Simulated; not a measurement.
# Cd2F4, PBE: a self-consistent calculation at fixed positions

Program: an electronic-structure code (development build), plane waves with its own PAW datasets. The cell is strained, with displaced atoms. It was generated, and needn't be a real material.

## Input

Lengths are in Å, energies in eV and positions fractional. Keys for the starting density, mixing and convergence are left out.

```yaml
crystal:
  lattice:
    - [-2.683764, -0.011987, 2.755748]
    - [2.670342, 0.007806, 2.742326]
    - [0.019793, 5.31173, -0.004182]
  atoms:
    - { symbol: Cd, position: [0.985062, 0.969287, 0.994788] }
    - { symbol: Cd, position: [0.491228, 0.435372, 0.442451] }
    - { symbol: F, position: [0.082557, 0.510566, 0.285576] }
    - { symbol: F, position: [0.506423, 0.972033, 0.747177] }
    - { symbol: F, position: [0.985105, 0.480383, 0.780823] }
    - { symbol: F, position: [0.529129, 0.02134, 0.211507] }
kpoints:
  mp_grid: { grid: [5, 5, 4], shift: [0.0, 0.0, 0.0] }
magnetization:
  spin_polarized: false
scf:
  occupations: { method: fermi_dirac }
  lower_state_search: "off"
hamiltonian:
  pseudopotentials: { kind: paw }
  xc: pbe
basis:
  ecutwfc: 420
```

## Result

- Free energy: -19742.2316 eV per cell, -3290.3719 eV per atom (its zero depends on the PAW datasets)
- Energy extrapolated to zero smearing: -19742.2316 eV per cell
- Valence electrons: 68
- k-points at the start of the run: 51
- Spin: not polarised

Electrons near each atom are the smooth valence density's integral over a sphere (radii in Å: Cd 1.40, F 0.96). The spheres may overlap, only waves up to 11 Å⁻¹ are summed, and the values aren't ionic charges.

| Atom | Electrons |
|---|---|
| Cd 1 | 18.67 |
| Cd 2 | 19.14 |
| F 3 | 6.84 |
| F 4 | 6.69 |
| F 5 | 6.69 |
| F 6 | 6.77 |

Long-wave Fourier components of the smooth valence density, as its integral over the cell times exp(-iG·r), in electrons:

| h k l | d, Å | Re | Im |
|---|---|---|---|
| 0 0 1 | 5.312 | 2.38 | -5.14 |
| 1 0 0 | 3.845 | -0.78 | -0.50 |
| 0 1 0 | 3.826 | 0.87 | -3.19 |
| 1 0 -1 | 3.124 | 28.2 | -2.83 |
| 0 1 1 | 3.111 | 24.1 | 12.3 |
| 1 0 1 | 3.105 | 22.6 | 8.70 |
| 0 1 -1 | 3.098 | 29.3 | 2.26 |
| 1 1 0 | 2.749 | 3.84 | 11.9 |
| 1 -1 0 | 2.677 | 4.07 | -1.75 |
| 0 0 2 | 2.656 | 2.55 | 10.6 |
| 1 1 -1 | 2.443 | -7.05 | 2.37 |
| 1 1 1 | 2.440 | 7.81 | -6.27 |
| 1 -1 -1 | 2.398 | 0.57 | 6.05 |
| 1 -1 1 | 2.383 | 0.06 | -1.77 |

This state isn't known to be the ground state.
